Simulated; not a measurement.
# CuO2Ca2Br2, PBE +U: a self-consistent calculation at fixed positions

Program: an electronic-structure code (development build), plane waves with its own PAW datasets. The cell is a known structure type with other elements put in, then strained and with its atoms displaced. It was generated, and needn't be a real material.

## Input

Lengths are in Å, energies in eV and positions fractional. Keys for the starting density, mixing and convergence are left out.

```yaml
crystal:
  lattice:
    - [-0.000706, 4.103953, -0.076833]
    - [3.986298, -0.000706, -0.00878]
    - [2.009802, 2.20043, -7.731015]
  atoms:
    - { symbol: Cu, position: [0.028912, 0.986056, 0.995437], spin: 1.0 }
    - { symbol: O, position: [0.486682, 0.003638, 0.007473] }
    - { symbol: O, position: [0.004442, 0.532883, 0.994807] }
    - { symbol: Ca, position: [0.349966, 0.363975, 0.214195] }
    - { symbol: Ca, position: [0.600642, 0.589801, 0.790478] }
    - { symbol: Br, position: [0.215139, 0.161168, 0.646738] }
    - { symbol: Br, position: [0.814518, 0.820677, 0.369919] }
kpoints:
  mp_grid: { grid: [5, 5, 3], shift: [0.5, 0.5, 0.0] }
magnetization:
  spin_polarized: true
scf:
  occupations: { method: gaussian, width: 0.0453 }
hamiltonian:
  pseudopotentials: { kind: paw }
  xc: pbe
  hubbard: { projectors: atomic, sites: [{ species: Cu, l: d, u_eff: 5.51 }] }
basis:
  ecutwfc: 420
```

## Result

- Free energy: -16966.6779 eV per cell, -2423.8111 eV per atom (its zero depends on the PAW datasets)
- Energy extrapolated to zero smearing: -16966.6767 eV per cell
- Valence electrons: 65
- k-points at the start of the run: 38
- Spin: collinear
- Total spin moment of the cell: about 0.3 μB

Electrons near each atom are the smooth valence density's integral over a sphere (radii in Å: Cu 1.40, O 0.95, Ca 1.40, Br 1.40). The spheres may overlap, only waves up to 11 Å⁻¹ are summed, and the values aren't ionic charges. The spin moments are the program's own, from other spheres that don't overlap.

| Atom | Electrons | Spin moment, μB |
|---|---|---|
| Cu 1 | 19.09 | 0.15 |
| O 2 | 5.60 | 0.03 |
| O 3 | 5.63 | 0.04 |
| Ca 4 | 8.39 | 0.00 |
| Ca 5 | 8.41 | 0.00 |
| Br 6 | 6.17 | 0.01 |
| Br 7 | 6.15 | 0.01 |

Eigenvalues of the Hubbard occupation matrices (spin up; spin down):

- Cu 1 3d: 0.91 0.99 1.00 1.00 1.00; 0.80 0.98 0.99 1.00 1.00

Long-wave Fourier components of the smooth valence density, as its integral over the cell times exp(-iG·r), in electrons:

| h k l | d, Å | Re | Im |
|---|---|---|---|
| 0 0 1 | 7.684 | 26.0 | 0.79 |
| 1 0 1 | 4.001 | 8.81 | -4.96 |
| 1 0 0 | 3.926 | 8.92 | -5.21 |
| 0 1 1 | 3.863 | 8.06 | 0.94 |
| 0 1 0 | 3.854 | 9.89 | 1.08 |
| 0 0 2 | 3.842 | 12.9 | 1.26 |
| 1 0 2 | 3.263 | 11.9 | 0.15 |
| 0 1 2 | 3.153 | 13.0 | 3.03 |
| 1 0 -1 | 3.144 | 14.6 | -2.69 |
| 0 1 -1 | 3.139 | 13.9 | 2.25 |
| 1 -1 0 | 2.859 | 20.9 | -5.69 |
| 1 1 1 | 2.858 | 20.9 | 2.42 |
| 1 1 2 | 2.705 | 6.64 | 1.84 |
| 1 -1 1 | 2.700 | 6.14 | -3.99 |

This state isn't known to be the ground state.
